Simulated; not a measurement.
# Sn6Pr2, PBE: a self-consistent calculation at fixed positions

Program: an electronic-structure code (development build), plane waves with its own PAW datasets. The cell matches entry 1539066 of the Crystallography Open Database, at 0.973 times its volume per atom.

## Input

Lengths are in Å, energies in eV and positions fractional. Keys for the starting density, mixing and convergence are left out.

```yaml
crystal:
  lattice:
    - [9.36528017, 0.0, 0.0]
    - [0.0, 4.68264009, 0.0]
    - [0.0, 0.0, 4.68264009]
  atoms:
    - { symbol: Sn, position: [0.0, 0.5, 0.5] }
    - { symbol: Sn, position: [0.5, 0.5, 0.5] }
    - { symbol: Sn, position: [0.25, 0.0, 0.5] }
    - { symbol: Sn, position: [0.75, 0.0, 0.5] }
    - { symbol: Sn, position: [0.25, 0.5, 0.0] }
    - { symbol: Sn, position: [0.75, 0.5, 0.0] }
    - { symbol: Pr, position: [0.0, 0.0, 0.0], spin: 2.0 }
    - { symbol: Pr, position: [0.5, 0.0, 0.0], spin: 2.0 }
kpoints:
  mp_grid: { grid: [2, 4, 4], shift: [0.5, 0.5, 0.5] }
magnetization:
  spin_polarized: true
scf:
  occupations: { method: fermi_dirac }
hamiltonian:
  pseudopotentials: { kind: paw }
  xc: pbe
basis:
  ecutwfc: 420
```

## Result

- Free energy: -50018.9889 eV per cell, -6252.3736 eV per atom (its zero depends on the PAW datasets)
- Energy extrapolated to zero smearing: -50018.8016 eV per cell
- Valence electrons: 110
- k-points at the start of the run: 16 (the crystal's symmetry wasn't imposed)
- Spin: collinear
- Total spin moment of the cell: about 4.6 μB

Electrons near each atom are the smooth valence density's integral over a sphere (radii in Å: Sn 1.40, Pr 1.40). The spheres may overlap, only waves up to 11 Å⁻¹ are summed, and the values aren't ionic charges. The spin moments are the program's own, from other spheres that don't overlap.

| Atom | Electrons | Spin moment, μB |
|---|---|---|
| Sn 1 | 12.25 | 0.01 |
| Sn 2 | 12.25 | 0.01 |
| Sn 3 | 12.25 | 0.01 |
| Sn 4 | 12.25 | 0.01 |
| Sn 5 | 12.25 | 0.01 |
| Sn 6 | 12.25 | 0.01 |
| Pr 7 | 10.52 | 2.14 |
| Pr 8 | 10.52 | 2.14 |

Long-wave Fourier components of the smooth valence density, as its integral over the cell times exp(-iG·r), in electrons:

| h k l | d, Å | Re | Im |
|---|---|---|---|
| 0 0 1 | 4.683 | -3.96 | 0.00 |
| 0 1 0 | 4.683 | -3.96 | 0.00 |
| 2 0 0 | 4.683 | -3.96 | 0.00 |
| 0 1 1 | 3.311 | -4.99 | 0.00 |
| 0 1 -1 | 3.311 | -4.99 | 0.00 |
| 2 0 1 | 3.311 | -4.99 | 0.00 |
| 2 0 -1 | 3.311 | -4.99 | 0.00 |
| 2 1 0 | 3.311 | -4.99 | 0.00 |
| 2 -1 0 | 3.311 | -4.99 | 0.00 |
| 2 1 1 | 2.704 | 53.8 | 0.00 |
| 2 1 -1 | 2.704 | 53.8 | 0.00 |
| 2 -1 1 | 2.704 | 53.8 | 0.00 |
| 2 -1 -1 | 2.704 | 53.8 | 0.00 |
| 0 0 2 | 2.341 | 45.2 | 0.00 |

This state isn't known to be the ground state. An open f shell has many self-consistent states, and a run often ends in a higher one.
